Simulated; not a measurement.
# Tl3Pr, PBE0: a self-consistent calculation at fixed positions

Program: an electronic-structure code (development build), plane waves with its own PAW datasets. The cell matches entry 1537772 of the Crystallography Open Database, at 1.037 times its volume per atom.

## Input

Lengths are in Å, energies in eV and positions fractional. Keys for the starting density, mixing and convergence are left out.

```yaml
crystal:
  lattice:
    - [4.80952908, 0.0, 0.0]
    - [0.0, 4.80952908, 0.0]
    - [0.0, 0.0, 4.80952908]
  atoms:
    - { symbol: Tl, position: [0.0, 0.5, 0.5] }
    - { symbol: Tl, position: [0.5, 0.0, 0.5] }
    - { symbol: Tl, position: [0.5, 0.5, 0.0] }
    - { symbol: Pr, position: [0.0, 0.0, 0.0], spin: 2.0 }
kpoints:
  mp_grid: { grid: [4, 4, 4], shift: [0, 0, 0] }
magnetization:
  spin_polarized: true
scf:
  occupations: { method: gaussian, width: 0.1621 }
hamiltonian:
  pseudopotentials: { kind: paw }
  xc: pbe0
basis:
  ecutwfc: 420
```

## Result

- Free energy: -41271.9020 eV per cell, -10317.9755 eV per atom (its zero depends on the PAW datasets)
- Energy extrapolated to zero smearing: -41271.8990 eV per cell
- Valence electrons: 52
- k-points at the start of the run: 10
- Spin: collinear
- Total spin moment of the cell: about 2.2 μB

Electrons near each atom are the smooth valence density's integral over a sphere (radii in Å: Tl 1.40, Pr 1.40). The spheres may overlap, only waves up to 11 Å⁻¹ are summed, and the values aren't ionic charges. The spin moments are the program's own, from other spheres that don't overlap.

| Atom | Electrons | Spin moment, μB |
|---|---|---|
| Tl 1 | 11.32 | 0.01 |
| Tl 2 | 11.32 | 0.01 |
| Tl 3 | 11.32 | 0.01 |
| Pr 4 | 10.32 | 2.05 |

Long-wave Fourier components of the smooth valence density, as its integral over the cell times exp(-iG·r), in electrons:

| h k l | d, Å | Re | Im |
|---|---|---|---|
| 0 0 1 | 4.809 | -0.99 | 0.00 |
| 0 1 0 | 4.809 | -0.99 | 0.00 |
| 1 0 0 | 4.809 | -0.99 | 0.00 |
| 0 1 1 | 3.401 | -1.43 | 0.00 |
| 0 1 -1 | 3.401 | -1.42 | 0.00 |
| 1 0 1 | 3.401 | -1.42 | 0.00 |
| 1 0 -1 | 3.401 | -1.43 | 0.00 |
| 1 1 0 | 3.401 | -1.43 | 0.00 |
| 1 -1 0 | 3.401 | -1.42 | 0.00 |
| 1 1 1 | 2.777 | 23.8 | 0.00 |
| 1 1 -1 | 2.777 | 23.8 | 0.00 |
| 1 -1 1 | 2.777 | 23.8 | 0.00 |
| 1 -1 -1 | 2.777 | 23.8 | 0.00 |
| 0 0 2 | 2.405 | 19.4 | 0.00 |

This state isn't known to be the ground state. A hybrid can settle in a wrong state on a partly filled d or f shell, so these values are doubtful.
